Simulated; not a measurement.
# InCa, PBE: a self-consistent calculation at fixed positions

Program: an electronic-structure code (development build), plane waves with its own PAW datasets. The cell is a known structure type with other elements put in, at an estimated volume. It was generated, and needn't be a real material.

## Input

Lengths are in Å, energies in eV and positions fractional. Keys for the starting density, mixing and convergence are left out.

```yaml
crystal:
  lattice:
    - [3.44792, 0.0, 0.0]
    - [0.0, 3.44792, 0.0]
    - [0.0, 0.0, 3.44792]
  atoms:
    - { symbol: In, position: [0.0, 0.0, 0.0] }
    - { symbol: Ca, position: [0.5, 0.5, 0.5] }
kpoints:
  mp_grid: { grid: [5, 5, 5], shift: [0.0, 0.0, 0.0] }
magnetization:
  spin_polarized: false
scf:
  occupations: { method: fermi_dirac }
  lower_state_search: "off"
hamiltonian:
  pseudopotentials: { kind: paw }
  xc: pbe
basis:
  ecutwfc: 420
```

## Result

- Free energy: -7414.6158 eV per cell, -3707.3079 eV per atom (its zero depends on the PAW datasets)
- Energy extrapolated to zero smearing: -7414.5832 eV per cell
- Valence electrons: 23
- k-points at the start of the run: 10
- Spin: not polarised

Electrons near each atom are the smooth valence density's integral over a sphere (radii in Å: In 1.40, Ca 1.40). The spheres may overlap, only waves up to 11 Å⁻¹ are summed, and the values aren't ionic charges.

| Atom | Electrons |
|---|---|
| In 1 | 11.71 |
| Ca 2 | 8.77 |

Long-wave Fourier components of the smooth valence density, as its integral over the cell times exp(-iG·r), in electrons:

| h k l | d, Å | Re | Im |
|---|---|---|---|
| 0 0 1 | 3.448 | 2.20 | 0.00 |
| 0 1 0 | 3.448 | 2.20 | 0.00 |
| 1 0 0 | 3.448 | 2.20 | 0.00 |
| 0 1 1 | 2.438 | 10.7 | 0.00 |
| 0 1 -1 | 2.438 | 10.7 | 0.00 |
| 1 0 1 | 2.438 | 10.7 | 0.00 |
| 1 0 -1 | 2.438 | 10.7 | 0.00 |
| 1 1 0 | 2.438 | 10.7 | 0.00 |
| 1 -1 0 | 2.438 | 10.7 | 0.00 |
| 1 1 1 | 1.991 | 1.00 | 0.00 |
| 1 1 -1 | 1.991 | 1.00 | 0.00 |
| 1 -1 1 | 1.991 | 1.00 | 0.00 |
| 1 -1 -1 | 1.991 | 1.00 | 0.00 |
| 0 0 2 | 1.724 | 6.50 | 0.00 |

This state isn't known to be the ground state.
